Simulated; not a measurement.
# BaHo2NiO5, a composed functional: a self-consistent calculation at fixed positions

Program: an electronic-structure code (development build), plane waves with its own PAW datasets. The cell is a slab in vacuum. It was generated, and needn't be a real material.

## Input

Lengths are in Å, energies in eV and positions fractional. Keys for the starting density, mixing and convergence are left out.

```yaml
crystal:
  lattice:
    - [7.036591, 0.0, 0.0]
    - [-0.607291, 8.568408, 0.0]
    - [0.0, 0.0, 14.438047]
  atoms:
    - { symbol: Ba, position: [0.150385, 0.851415, 0.086637] }
    - { symbol: Ho, position: [0.775743, 0.517689, 0.035757], spin: 4.0 }
    - { symbol: Ho, position: [0.532582, 0.15503, 0.130818], spin: 4.0 }
    - { symbol: Ni, position: [0.65195, 0.83674, 0.087499], spin: 2.0 }
    - { symbol: O, position: [0.220942, 0.196142, 0.064333] }
    - { symbol: O, position: [0.832403, 0.059016, 0.140036] }
    - { symbol: O, position: [0.090714, 0.492903, 0.105585] }
    - { symbol: O, position: [0.469223, 0.640127, 0.030605] }
    - { symbol: O, position: [0.525633, 0.985888, 0.020673] }
kpoints:
  mp_grid: { grid: [3, 2, 1], shift: [0.0, 0.5, 0.0] }
magnetization:
  spin_polarized: true
scf:
  occupations: { method: fermi_dirac, width: 0.0106 }
hamiltonian:
  pseudopotentials: { kind: paw }
  xc:
    exchange: { pbe: { weight: 1.0, kappa: 1.162, mu: 0.1521 } }
    correlation: { pbe: { weight: 1.0, beta: 0.0875 } }
basis:
  ecutwfc: 420
```

## Result

- Free energy: -36939.3484 eV per cell, -4104.3720 eV per atom (its zero depends on the PAW datasets)
- Energy extrapolated to zero smearing: -36939.3484 eV per cell
- Valence electrons: 100
- k-points at the start of the run: 3
- Spin: collinear
- Total spin moment of the cell: about 8.0 μB

Electrons near each atom are the smooth valence density's integral over a sphere (radii in Å: Ba 1.40, Ho 1.40, Ni 1.38, O 0.95). The spheres may overlap, only waves up to 11 Å⁻¹ are summed, and the values aren't ionic charges. The spin moments are the program's own, from other spheres that don't overlap.

| Atom | Electrons | Spin moment, μB |
|---|---|---|
| Ba 1 | 7.29 | 0.00 |
| Ho 2 | 18.75 | 3.43 |
| Ho 3 | 18.92 | 3.58 |
| Ni 4 | 17.41 | -0.50 |
| O 5 | 5.30 | 0.81 |
| O 6 | 5.40 | 0.12 |
| O 7 | 5.32 | 0.57 |
| O 8 | 5.38 | 0.09 |
| O 9 | 5.54 | -0.04 |

Long-wave Fourier components of the smooth valence density, as its integral over the cell times exp(-iG·r), in electrons:

| h k l | d, Å | Re | Im |
|---|---|---|---|
| 0 0 1 | 14.438 | 82.9 | -46.2 |
| 0 1 0 | 8.568 | 9.29 | 4.67 |
| 0 1 1 | 7.369 | 0.21 | -4.36 |
| 0 1 -1 | 7.369 | 6.45 | 19.4 |
| 0 0 2 | 7.219 | 42.6 | -68.8 |
| 1 0 0 | 7.019 | -23.1 | 25.7 |
| 1 0 1 | 6.313 | -8.02 | 32.9 |
| 1 0 -1 | 6.313 | -29.1 | 10.7 |
| 1 -1 0 | 5.628 | -9.98 | -6.32 |
| 0 1 2 | 5.521 | -10.6 | -1.52 |
| 0 1 -2 | 5.521 | -8.96 | 27.3 |
| 1 1 0 | 5.251 | -27.8 | -1.38 |
| 1 -1 1 | 5.244 | -7.09 | 1.23 |
| 1 -1 -1 | 5.244 | -5.31 | -13.1 |

This state isn't known to be the ground state. An open f shell has many self-consistent states, and a run often ends in a higher one.
